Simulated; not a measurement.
# Mg2Pd4DyTb3, r2SCAN: a self-consistent calculation at fixed positions

Program: an electronic-structure code (development build), plane waves with its own PAW datasets. The cell is a crystal's, with a point defect. It was generated, and needn't be a real material.

## Input

Lengths are in Å, energies in eV and positions fractional. Keys for the starting density, mixing and convergence are left out.

```yaml
crystal:
  lattice:
    - [7.487086, 0.034711, 0.015841]
    - [0.034711, 7.502343, -0.013769]
    - [0.007905, -0.006871, 3.721316]
  atoms:
    - { symbol: Mg, position: [0.010969, 0.018454, 0.018296] }
    - { symbol: Mg, position: [0.513094, 0.503486, 0.975912] }
    - { symbol: Pd, position: [0.362402, 0.888074, 0.99217] }
    - { symbol: Pd, position: [0.142605, 0.38343, 0.032694] }
    - { symbol: Pd, position: [0.630995, 0.13821, 0.985001] }
    - { symbol: Pd, position: [0.877358, 0.645432, 0.991679] }
    - { symbol: Dy, position: [0.156414, 0.677275, 0.448857] }
    - { symbol: Tb, position: [0.346602, 0.17982, 0.47979] }
    - { symbol: Tb, position: [0.847623, 0.339995, 0.466741] }
    - { symbol: Tb, position: [0.63999, 0.825899, 0.514462] }
kpoints:
  mp_grid: { grid: [3, 3, 5], shift: [0.5, 0.5, 0.0] }
magnetization:
  spin_polarized: false
scf:
  occupations: { method: fermi_dirac }
  lower_state_search: standard
hamiltonian:
  pseudopotentials: { kind: paw }
  xc: r2scan
basis:
  ecutwfc: 500
```

## Result

- Free energy: -72269.7500 eV per cell, -7226.9750 eV per atom (its zero depends on the PAW datasets)
- Energy extrapolated to zero smearing: -72269.3927 eV per cell
- Valence electrons: 169
- k-points at the start of the run: 23
- Spin: not polarised

Electrons near each atom are the smooth valence density's integral over a sphere (radii in Å: Mg 1.40, Pd 1.40, Dy 1.40, Tb 1.40). The spheres may overlap, only waves up to 11 Å⁻¹ are summed, and the values aren't ionic charges.

| Atom | Electrons |
|---|---|
| Mg 1 | 8.98 |
| Mg 2 | 9.00 |
| Pd 3 | 17.54 |
| Pd 4 | 17.53 |
| Pd 5 | 17.49 |
| Pd 6 | 17.49 |
| Dy 7 | 17.98 |
| Tb 8 | 16.94 |
| Tb 9 | 16.89 |
| Tb 10 | 16.90 |

Long-wave Fourier components of the smooth valence density, as its integral over the cell times exp(-iG·r), in electrons:

| h k l | d, Å | Re | Im |
|---|---|---|---|
| 0 1 0 | 7.502 | -1.18 | 0.79 |
| 1 0 0 | 7.487 | -0.55 | -3.72 |
| 1 1 0 | 5.324 | -28.3 | 1.36 |
| 1 -1 0 | 5.275 | -29.2 | -3.86 |
| 0 2 0 | 3.751 | -17.6 | -0.48 |
| 2 0 0 | 3.743 | -7.68 | -3.49 |
| 0 0 1 | 3.721 | 15.8 | -7.69 |
| 1 2 0 | 3.366 | 2.83 | -5.14 |
| 2 1 0 | 3.362 | 7.96 | 3.26 |
| 1 -2 0 | 3.341 | -2.96 | -0.43 |
| 0 1 -1 | 3.339 | 4.73 | -5.40 |
| 1 0 1 | 3.338 | -5.75 | -7.86 |
| 2 -1 0 | 3.337 | -5.33 | -0.05 |
| 0 1 1 | 3.329 | -0.60 | 2.45 |

This state isn't known to be the ground state.
